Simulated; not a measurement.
# Cr2Ce2S4O2, PBE: a self-consistent calculation at fixed positions

Program: an electronic-structure code (development build), plane waves with its own PAW datasets. The cell matches entry 2106301 of the Crystallography Open Database, at 1.048 times its volume per atom.

## Input

Lengths are in Å, energies in eV and positions fractional. Keys for the starting density, mixing and convergence are left out.

```yaml
crystal:
  lattice:
    - [0.0, 0.0, 3.761177]
    - [0.009863, -8.075907, 0.0]
    - [5.849479, 0.0, 1.880589]
  atoms:
    - { symbol: Cr, position: [0.5, 0.5, 0.0] }
    - { symbol: Cr, position: [0.0, 0.0, 0.0] }
    - { symbol: Ce, position: [0.26555, 0.79203, 0.4689] }
    - { symbol: Ce, position: [0.73445, 0.20797, 0.5311] }
    - { symbol: S, position: [0.5426, 0.8019, 0.9148] }
    - { symbol: S, position: [0.4574, 0.1981, 0.0852] }
    - { symbol: O, position: [0.8348, 0.9404, 0.3304] }
    - { symbol: O, position: [0.1652, 0.0596, 0.6696] }
    - { symbol: S, position: [0.865, 0.5299, 0.27] }
    - { symbol: S, position: [0.135, 0.4701, 0.73] }
kpoints:
  mp_grid: { grid: [5, 3, 3], shift: [0.0, 0.0, 0.0] }
magnetization:
  spin_polarized: false
scf:
  occupations: { method: fermi_dirac }
  lower_state_search: "off"
hamiltonian:
  pseudopotentials: { kind: paw }
  xc: pbe
basis:
  ecutwfc: 420
```

## Result

- Free energy: -24661.2374 eV per cell, -2466.1237 eV per atom (its zero depends on the PAW datasets)
- Energy extrapolated to zero smearing: -24660.8322 eV per cell
- Valence electrons: 88
- k-points at the start of the run: 23
- Spin: not polarised

Electrons near each atom are the smooth valence density's integral over a sphere (radii in Å: Cr 1.40, Ce 1.40, S 1.32, O 0.95). The spheres may overlap, only waves up to 11 Å⁻¹ are summed, and the values aren't ionic charges.

| Atom | Electrons |
|---|---|
| Cr 1 | 13.26 |
| Cr 2 | 13.46 |
| Ce 3 | 9.27 |
| Ce 4 | 9.27 |
| S 5 | 5.33 |
| S 6 | 5.33 |
| O 7 | 5.68 |
| O 8 | 5.68 |
| S 9 | 5.34 |
| S 10 | 5.34 |

Long-wave Fourier components of the smooth valence density, as its integral over the cell times exp(-iG·r), in electrons:

| h k l | d, Å | Re | Im |
|---|---|---|---|
| 0 1 0 | 8.076 | 8.94 | 0.00 |
| 0 0 1 | 5.849 | 8.86 | 0.00 |
| 0 1 1 | 4.740 | -1.58 | 0.00 |
| 0 1 -1 | 4.735 | -9.18 | 0.00 |
| 0 2 0 | 4.038 | 18.8 | 0.00 |
| 1 0 0 | 3.581 | 1.84 | 0.00 |
| 1 0 1 | 3.581 | 1.84 | 0.00 |
| 0 2 1 | 3.325 | 23.0 | 0.00 |
| 0 2 -1 | 3.321 | 18.0 | 0.00 |
| 1 1 1 | 3.274 | 13.4 | 0.00 |
| 1 -1 0 | 3.274 | 13.4 | 0.00 |
| 1 1 0 | 3.273 | 22.7 | 0.00 |
| 1 -1 1 | 3.273 | 22.7 | 0.00 |
| 0 0 2 | 2.925 | 19.3 | 0.00 |

This state isn't known to be the ground state.
